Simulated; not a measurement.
# Mg16Pr8, a composed functional: a self-consistent calculation at fixed positions

Program: an electronic-structure code (development build), plane waves with its own PAW datasets. The cell is a slab in vacuum. It was generated, and needn't be a real material.

## Input

Lengths are in Å, energies in eV and positions fractional. Keys for the starting density, mixing and convergence are left out.

```yaml
crystal:
  lattice:
    - [6.318617, 0.0, 0.0]
    - [0.25165, 10.288034, 0.0]
    - [0.0, 0.0, 26.40223229]
  atoms:
    - { symbol: Mg, position: [0.282418, 0.992753, 0.39246794] }
    - { symbol: Mg, position: [0.832832, 0.953427, 0.59628451] }
    - { symbol: Mg, position: [0.225288, 0.473591, 0.40263052] }
    - { symbol: Mg, position: [0.779289, 0.462187, 0.59981995] }
    - { symbol: Mg, position: [0.994373, 0.231434, 0.36128456] }
    - { symbol: Mg, position: [0.513788, 0.221414, 0.56794093] }
    - { symbol: Mg, position: [0.02199, 0.73621, 0.43103232] }
    - { symbol: Mg, position: [0.545125, 0.727029, 0.63759899] }
    - { symbol: Mg, position: [0.28997, 0.232838, 0.46829417] }
    - { symbol: Mg, position: [0.834813, 0.221067, 0.67805753] }
    - { symbol: Mg, position: [0.503928, 0.754649, 0.43184533] }
    - { symbol: Mg, position: [0.037146, 0.710566, 0.63459888] }
    - { symbol: Mg, position: [0.487977, 0.259237, 0.35444938] }
    - { symbol: Mg, position: [0.02579, 0.229157, 0.56660023] }
    - { symbol: Mg, position: [0.319867, 0.741042, 0.33001433] }
    - { symbol: Mg, position: [0.738593, 0.715283, 0.52756923] }
    - { symbol: Pr, position: [0.748105, 0.064531, 0.46551831] }
    - { symbol: Pr, position: [0.27323, 0.024836, 0.6704666] }
    - { symbol: Pr, position: [0.736387, 0.535991, 0.33460133] }
    - { symbol: Pr, position: [0.263312, 0.533016, 0.53005214] }
    - { symbol: Pr, position: [0.790221, 0.418716, 0.46276439] }
    - { symbol: Pr, position: [0.308722, 0.398089, 0.67042557] }
    - { symbol: Pr, position: [0.736403, 0.935852, 0.32194248] }
    - { symbol: Pr, position: [0.274617, 0.927511, 0.52874484] }
kpoints:
  mp_grid: { grid: [3, 2, 1], shift: [0.0, 0.5, 0.0] }
magnetization:
  spin_polarized: false
scf:
  occupations: { method: fermi_dirac, width: 0.0819 }
  lower_state_search: "off"
hamiltonian:
  pseudopotentials: { kind: paw }
  xc: { exchange: { rpw86: 0.83, pbe: 0.17 }, correlation: lda }
efield:
  axis: 3
  dipole_correction: true
  amplitude: -0.118
basis:
  ecutwfc: 420
```

## Result

- Free energy: -87505.1797 eV per cell, -3646.0492 eV per atom (its zero depends on the PAW datasets)
- Energy extrapolated to zero smearing: -87503.7554 eV per cell
- Valence electrons: 264
- k-points at the start of the run: 3
- Spin: not polarised

Electrons near each atom are the smooth valence density's integral over a sphere (radii in Å: Mg 1.40, Pr 1.40). The spheres may overlap, only waves up to 11 Å⁻¹ are summed, and the values aren't ionic charges.

| Atom | Electrons |
|---|---|
| Mg 1 | 8.90 |
| Mg 2 | 8.89 |
| Mg 3 | 8.93 |
| Mg 4 | 8.89 |
| Mg 5 | 8.87 |
| Mg 6 | 8.91 |
| Mg 7 | 8.88 |
| Mg 8 | 8.84 |
| Mg 9 | 8.94 |
| Mg 10 | 8.83 |
| Mg 11 | 8.93 |
| Mg 12 | 8.85 |
| Mg 13 | 8.87 |
| Mg 14 | 8.92 |
| Mg 15 | 8.88 |
| Mg 16 | 8.90 |
| Pr 17 | 10.40 |
| Pr 18 | 10.37 |
| Pr 19 | 10.40 |
| Pr 20 | 10.39 |
| Pr 21 | 10.43 |
| Pr 22 | 10.37 |
| Pr 23 | 10.37 |
| Pr 24 | 10.40 |

Long-wave Fourier components of the smooth valence density, as its integral over the cell times exp(-iG·r), in electrons:

| h k l | d, Å | Re | Im |
|---|---|---|---|
| 0 0 1 | 26.402 | -197 | -2.11 |
| 0 0 2 | 13.201 | 56.0 | 2.85 |
| 0 1 0 | 10.288 | 0.50 | -5.29 |
| 0 1 1 | 9.586 | 10.7 | 4.04 |
| 0 1 -1 | 9.586 | -8.62 | 2.44 |
| 0 0 3 | 8.801 | 44.6 | -1.58 |
| 0 1 2 | 8.115 | -7.36 | -0.89 |
| 0 1 -2 | 8.115 | 1.63 | 1.57 |
| 0 1 3 | 6.688 | -6.59 | 0.07 |
| 0 1 -3 | 6.688 | 8.45 | -2.21 |
| 0 0 4 | 6.601 | -49.5 | -0.73 |
| 1 0 0 | 6.317 | -3.46 | -2.30 |
| 1 0 1 | 6.143 | 5.67 | 10.3 |
| 1 0 -1 | 6.143 | -3.83 | -5.42 |

This state isn't known to be the ground state.
